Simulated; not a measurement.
# O8Rh4, PBE: a self-consistent calculation at fixed positions

Program: an electronic-structure code (development build), plane waves with its own PAW datasets. The cell is a slab in vacuum. It was generated, and needn't be a real material.

## Input

Lengths are in Å, energies in eV and positions fractional. Keys for the starting density, mixing and convergence are left out.

```yaml
crystal:
  lattice:
    - [4.458896, 0.0, 0.0]
    - [-0.027228, 4.458168, 0.0]
    - [0.0, 0.0, 21.84619563]
  atoms:
    - { symbol: O, position: [0.32936, 0.295699, 0.46475151] }
    - { symbol: O, position: [0.316747, 0.265373, 0.60605154] }
    - { symbol: O, position: [0.182287, 0.797953, 0.39432056] }
    - { symbol: O, position: [0.230076, 0.801192, 0.53700752] }
    - { symbol: O, position: [0.726937, 0.681215, 0.46198088] }
    - { symbol: O, position: [0.673188, 0.700975, 0.59813111] }
    - { symbol: O, position: [0.864252, 0.174185, 0.38908376] }
    - { symbol: O, position: [0.786184, 0.16303, 0.52164749] }
    - { symbol: Rh, position: [0.989262, 0.004995, 0.46288456] }
    - { symbol: Rh, position: [0.001541, 0.990124, 0.61091624] }
    - { symbol: Rh, position: [0.500372, 0.486193, 0.40169653] }
    - { symbol: Rh, position: [0.498683, 0.450939, 0.52995371] }
kpoints:
  mp_grid: { grid: [4, 4, 1], shift: [0.5, 0.5, 0.0] }
magnetization:
  spin_polarized: false
scf:
  occupations: { method: gaussian, width: 0.0298 }
  lower_state_search: "off"
hamiltonian:
  pseudopotentials: { kind: paw }
  xc: pbe
efield:
  axis: 3
  dipole_correction: true
basis:
  ecutwfc: 420
```

## Result

- Free energy: -30131.6637 eV per cell, -2510.9720 eV per atom (its zero depends on the PAW datasets)
- Energy extrapolated to zero smearing: -30131.6587 eV per cell
- Valence electrons: 116
- k-points at the start of the run: 8
- Spin: not polarised

Electrons near each atom are the smooth valence density's integral over a sphere (radii in Å: O 0.95, Rh 1.40). The spheres may overlap, only waves up to 11 Å⁻¹ are summed, and the values aren't ionic charges.

| Atom | Electrons |
|---|---|
| O 1 | 5.94 |
| O 2 | 5.56 |
| O 3 | 5.55 |
| O 4 | 5.59 |
| O 5 | 5.77 |
| O 6 | 5.53 |
| O 7 | 5.55 |
| O 8 | 5.87 |
| Rh 9 | 17.63 |
| Rh 10 | 16.28 |
| Rh 11 | 16.73 |
| Rh 12 | 17.39 |

Long-wave Fourier components of the smooth valence density, as its integral over the cell times exp(-iG·r), in electrons:

| h k l | d, Å | Re | Im |
|---|---|---|---|
| 0 0 1 | 21.846 | -102 | -0.60 |
| 0 0 2 | 10.923 | 65.0 | 1.88 |
| 0 0 3 | 7.282 | -22.1 | -3.84 |
| 0 0 4 | 5.462 | -10.4 | 5.60 |
| 1 0 0 | 4.459 | -0.31 | 0.15 |
| 0 1 0 | 4.458 | 3.28 | -4.30 |
| 0 0 5 | 4.369 | 22.9 | -6.05 |
| 1 0 1 | 4.369 | 2.33 | 4.75 |
| 1 0 -1 | 4.369 | 0.47 | -5.73 |
| 0 1 1 | 4.368 | -2.67 | 12.5 |
| 0 1 -1 | 4.368 | -1.33 | -4.34 |
| 1 0 2 | 4.128 | -5.31 | -5.21 |
| 1 0 -2 | 4.128 | -2.35 | 7.87 |
| 0 1 2 | 4.128 | 0.06 | -15.2 |

This state isn't known to be the ground state.
